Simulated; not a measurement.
# Ge2ThRu2, PBE: a self-consistent calculation at fixed positions

Program: an electronic-structure code (development build), plane waves with its own PAW datasets. The cell is a known structure type with other elements put in, at an estimated volume. It was generated, and needn't be a real material.

## Input

Lengths are in Å, energies in eV and positions fractional. Keys for the starting density, mixing and convergence are left out.

```yaml
crystal:
  lattice:
    - [0.0, 4.269703, 0.0]
    - [4.269703, 0.0, 0.0]
    - [2.134851, 2.134851, -4.98132]
  atoms:
    - { symbol: Ge, position: [0.375, 0.375, 0.25] }
    - { symbol: Ge, position: [0.625, 0.625, 0.75] }
    - { symbol: Th, position: [0.0, 0.0, 0.0] }
    - { symbol: Ru, position: [0.75, 0.25, 0.5] }
    - { symbol: Ru, position: [0.25, 0.75, 0.5] }
kpoints:
  mp_grid: { grid: [5, 5, 4], shift: [0.0, 0.0, 0.5] }
magnetization:
  spin_polarized: false
scf:
  occupations: { method: fermi_dirac }
  lower_state_search: "off"
hamiltonian:
  pseudopotentials: { kind: paw }
  xc: pbe
basis:
  ecutwfc: 420
```

## Result

- Free energy: -33584.3900 eV per cell, -6716.8780 eV per atom (its zero depends on the PAW datasets)
- Energy extrapolated to zero smearing: -33584.3462 eV per cell
- Valence electrons: 72
- k-points at the start of the run: 30
- Spin: not polarised

Electrons near each atom are the smooth valence density's integral over a sphere (radii in Å: Ge 1.40, Th 1.40, Ru 1.40). The spheres may overlap, only waves up to 11 Å⁻¹ are summed, and the values aren't ionic charges.

| Atom | Electrons |
|---|---|
| Ge 1 | 13.49 |
| Ge 2 | 13.49 |
| Th 3 | 8.48 |
| Ru 4 | 15.37 |
| Ru 5 | 15.37 |

Long-wave Fourier components of the smooth valence density, as its integral over the cell times exp(-iG·r), in electrons:

| h k l | d, Å | Re | Im |
|---|---|---|---|
| 0 0 1 | 4.981 | -18.8 | 0.00 |
| 0 1 0 | 3.925 | -9.68 | 0.00 |
| 0 1 1 | 3.925 | -9.68 | 0.00 |
| 1 0 0 | 3.925 | -9.68 | 0.00 |
| 1 0 1 | 3.925 | -9.68 | 0.00 |
| 1 -1 0 | 3.019 | 3.74 | 0.00 |
| 1 1 1 | 3.019 | 3.74 | 0.00 |
| 0 1 2 | 2.621 | 15.3 | 0.00 |
| 0 1 -1 | 2.621 | 15.3 | 0.00 |
| 1 0 2 | 2.621 | 15.3 | 0.00 |
| 1 0 -1 | 2.621 | 15.3 | 0.00 |
| 1 1 0 | 2.582 | 19.2 | 0.00 |
| 1 1 2 | 2.582 | 19.1 | 0.00 |
| 1 -1 1 | 2.582 | 19.2 | 0.00 |

This state isn't known to be the ground state.
